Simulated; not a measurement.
# BiKO6Li6, a composed functional: a self-consistent calculation at fixed positions

Program: an electronic-structure code (development build), plane waves with its own PAW datasets. The cell is a known structure type with other elements put in, at an estimated volume, with no exact symmetry. It was generated, and needn't be a real material.

## Input

Lengths are in Å, energies in eV and positions fractional. Keys for the starting density, mixing and convergence are left out.

```yaml
crystal:
  lattice:
    - [4.34877337, 2.52336084, 2.5350761]
    - [-4.38124374, 2.57208098, 2.54259102]
    - [0.02595797, -5.04390434, 2.48733432]
  atoms:
    - { symbol: Bi, position: [0.994262, 0.011376, 0.006085] }
    - { symbol: K, position: [0.501119, 0.474195, 0.486628] }
    - { symbol: O, position: [0.26245, 0.89198, 0.244449] }
    - { symbol: O, position: [0.266797, 0.283888, 0.914073] }
    - { symbol: O, position: [0.909415, 0.251387, 0.266771] }
    - { symbol: O, position: [0.755456, 0.125435, 0.720682] }
    - { symbol: O, position: [0.090487, 0.712939, 0.727578] }
    - { symbol: O, position: [0.708487, 0.738187, 0.078195] }
    - { symbol: Li, position: [0.653105, 0.321169, 0.972124] }
    - { symbol: Li, position: [0.002352, 0.659623, 0.344719] }
    - { symbol: Li, position: [0.348186, 0.010816, 0.660752] }
    - { symbol: Li, position: [0.361536, 0.658362, 0.97152] }
    - { symbol: Li, position: [0.012927, 0.367984, 0.658478] }
    - { symbol: Li, position: [0.68549, 0.011582, 0.380238] }
kpoints:
  mp_grid: { grid: [4, 4, 4], shift: [0.5, 0.0, 0.5] }
magnetization:
  spin_polarized: false
scf:
  occupations: { method: gaussian, width: 0.0369 }
  lower_state_search: "off"
hamiltonian:
  pseudopotentials: { kind: paw }
  xc: { exchange: { b88: 0.68, pbe: 0.32 }, correlation: pbesol }
basis:
  ecutwfc: 420
```

## Result

- Free energy: -18644.4422 eV per cell, -1331.7459 eV per atom (its zero depends on the PAW datasets)
- Energy extrapolated to zero smearing: -18644.4422 eV per cell
- Valence electrons: 78
- k-points at the start of the run: 32
- Spin: not polarised

Electrons near each atom are the smooth valence density's integral over a sphere (radii in Å: Bi 1.40, K 1.40, O 0.95, Li 1.40). The spheres may overlap, only waves up to 11 Å⁻¹ are summed, and the values aren't ionic charges.

| Atom | Electrons |
|---|---|
| Bi 1 | 13.07 |
| K 2 | 7.84 |
| O 3 | 5.63 |
| O 4 | 5.64 |
| O 5 | 5.72 |
| O 6 | 5.70 |
| O 7 | 5.63 |
| O 8 | 5.63 |
| Li 9 | 3.40 |
| Li 10 | 3.13 |
| Li 11 | 3.02 |
| Li 12 | 3.74 |
| Li 13 | 3.77 |
| Li 14 | 3.63 |

Long-wave Fourier components of the smooth valence density, as the integral over the cell of the density times exp(-iG·r), in electrons:

| h k l | d, Å | Re | Im |
|---|---|---|---|
| 0 1 0 | 5.385 | 9.58 | -2.69 |
| 1 0 0 | 5.352 | 11.3 | 0.44 |
| 0 0 1 | 5.322 | 11.3 | 0.38 |
| 0 1 -1 | 4.399 | 6.92 | 3.36 |
| 1 -1 0 | 4.365 | 6.65 | 2.56 |
| 1 0 -1 | 4.357 | 6.80 | -1.29 |
| 1 1 -1 | 3.411 | 13.0 | -1.44 |
| 1 1 0 | 3.404 | 15.0 | 1.05 |
| 1 -1 1 | 3.386 | 14.3 | 0.28 |
| 1 0 1 | 3.376 | 11.1 | -0.77 |
| 0 1 1 | 3.373 | 13.6 | -1.01 |
| 1 -1 -1 | 3.364 | 13.4 | 4.23 |
| 0 2 -1 | 2.702 | -13.4 | 0.37 |
| 0 2 0 | 2.692 | -3.22 | -0.98 |

This state isn't known to be the ground state.
